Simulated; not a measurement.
# RbScS2Se, a composed functional: a self-consistent calculation at fixed positions

Program: an electronic-structure code (development build), plane waves with its own PAW datasets. The cell is a crystal's, with a point defect. It was generated, and needn't be a real material.

## Input

Lengths are in Å, energies in eV and positions fractional. Keys for the starting density, mixing and convergence are left out.

```yaml
crystal:
  lattice:
    - [2.158183, 3.484484, 0.04592]
    - [-2.14946, 3.479448, 0.01876]
    - [0.050647, -2.247672, 8.097386]
  atoms:
    - { symbol: Rb, position: [0.019524, 0.962474, 0.989647] }
    - { symbol: Sc, position: [0.529033, 0.457231, 0.482571] }
    - { symbol: S, position: [0.187875, 0.244933, 0.663674] }
    - { symbol: S, position: [0.74783, 0.739068, 0.297784] }
    - { symbol: Se, position: [0.199446, 0.013425, 0.347561] }
kpoints:
  mp_grid: { grid: [5, 5, 3], shift: [0.0, 0.0, 0.5] }
magnetization:
  spin_polarized: false
scf:
  occupations: { method: fermi_dirac, width: 0.0509 }
  lower_state_search: "off"
hamiltonian:
  pseudopotentials: { kind: paw }
  xc: { exchange: { slater: 0.54, b88: 0.46 }, correlation: pbe }
basis:
  ecutwfc: 420
```

## Result

- Free energy: -12463.4841 eV per cell, -2492.6968 eV per atom (its zero depends on the PAW datasets)
- Energy extrapolated to zero smearing: -12463.4765 eV per cell
- Valence electrons: 48
- k-points at the start of the run: 38
- Spin: not polarised

Electrons near each atom are the smooth valence density's integral over a sphere (radii in Å: Rb 1.40, Sc 1.40, S 1.32, Se 1.40). The spheres may overlap, only waves up to 11 Å⁻¹ are summed, and the values aren't ionic charges.

| Atom | Electrons |
|---|---|
| Rb 1 | 7.48 |
| Sc 2 | 9.70 |
| S 3 | 5.24 |
| S 4 | 5.60 |
| Se 5 | 15.61 |

Long-wave Fourier components of the smooth valence density, as its integral over the cell times exp(-iG·r), in electrons:

| h k l | d, Å | Re | Im |
|---|---|---|---|
| 0 0 1 | 8.117 | -15.2 | -13.3 |
| 0 0 2 | 4.059 | 3.72 | 13.1 |
| 1 0 0 | 3.637 | 3.11 | -10.7 |
| 0 1 0 | 3.618 | 9.92 | -1.77 |
| 0 1 -1 | 3.506 | -0.07 | 12.7 |
| 1 0 -1 | 3.491 | 12.4 | 6.05 |
| 1 1 -1 | 3.438 | 7.33 | 9.48 |
| 1 1 0 | 3.364 | 8.34 | -11.7 |
| 1 0 1 | 3.170 | 4.79 | 4.11 |
| 0 1 1 | 3.135 | 8.28 | -3.98 |
| 1 1 -2 | 2.999 | 3.68 | 0.36 |
| 0 1 -2 | 2.928 | -2.95 | -10.2 |
| 1 0 -2 | 2.901 | -9.53 | 1.67 |
| 1 1 1 | 2.857 | -9.48 | 4.31 |

This state isn't known to be the ground state.
